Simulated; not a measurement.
# NiTiSn, r2SCAN with spin-orbit coupling: a self-consistent calculation at fixed positions

Program: an electronic-structure code (development build), plane waves with its own PAW datasets. The cell matches entry 1540336 of the Crystallography Open Database, at 1.031 times its volume per atom.

## Input

Lengths are in Å, energies in eV and positions fractional. Keys for the starting density, mixing and convergence are left out.

```yaml
crystal:
  lattice:
    - [0.0, 2.998924, 2.998924]
    - [2.998924, 0.0, 2.998924]
    - [2.998924, 2.998924, 0.0]
  atoms:
    - { symbol: Ni, position: [0.0, 0.0, 0.0] }
    - { symbol: Ti, position: [0.25, 0.25, 0.25] }
    - { symbol: Sn, position: [0.5, 0.5, 0.5] }
kpoints:
  mp_grid: { grid: [5, 5, 5], shift: [0.0, 0.0, 0.0] }
magnetization:
  noncollinear: true
  spin_orbit: true
scf:
  occupations: { method: fermi_dirac }
hamiltonian:
  pseudopotentials: { kind: paw_fr }
  xc: r2scan
basis:
  ecutwfc: 500
```

## Result

- Free energy: -14375.1453 eV per cell, -4791.7151 eV per atom (its zero depends on the PAW datasets)
- Energy extrapolated to zero smearing: -14375.1128 eV per cell
- Valence electrons: 44
- k-points at the start of the run: 10
- Spin: spinor wavefunctions, with every site's spin moment under 0.01 μB

Electrons near each atom are the smooth valence density's integral over a sphere (radii in Å: Ni 1.38, Ti 1.40, Sn 1.40). The spheres may overlap, only waves up to 11 Å⁻¹ are summed, and the values aren't ionic charges.

| Atom | Electrons |
|---|---|
| Ni 1 | 17.62 |
| Ti 2 | 11.18 |
| Sn 3 | 12.57 |

Long-wave Fourier components of the smooth valence density, as its integral over the cell times exp(-iG·r), in electrons:

| h k l | d, Å | Re | Im |
|---|---|---|---|
| 0 0 1 | 3.463 | 5.35 | -8.04 |
| 0 1 0 | 3.463 | 5.35 | -8.04 |
| 1 0 0 | 3.463 | 5.35 | -8.04 |
| 1 1 1 | 3.463 | 5.35 | 8.04 |
| 0 1 1 | 2.999 | 14.5 | 0.00 |
| 1 0 1 | 2.999 | 14.5 | 0.00 |
| 1 1 0 | 2.999 | 14.5 | 0.00 |
| 0 1 -1 | 2.121 | 21.8 | 0.00 |
| 1 0 -1 | 2.121 | 21.8 | 0.00 |
| 1 1 2 | 2.121 | 21.8 | 0.00 |
| 1 2 1 | 2.121 | 21.8 | 0.00 |
| 1 -1 0 | 2.121 | 21.8 | 0.00 |
| 2 1 1 | 2.121 | 21.8 | 0.00 |
| 0 1 2 | 1.808 | 5.09 | 4.14 |

This state isn't known to be the ground state.
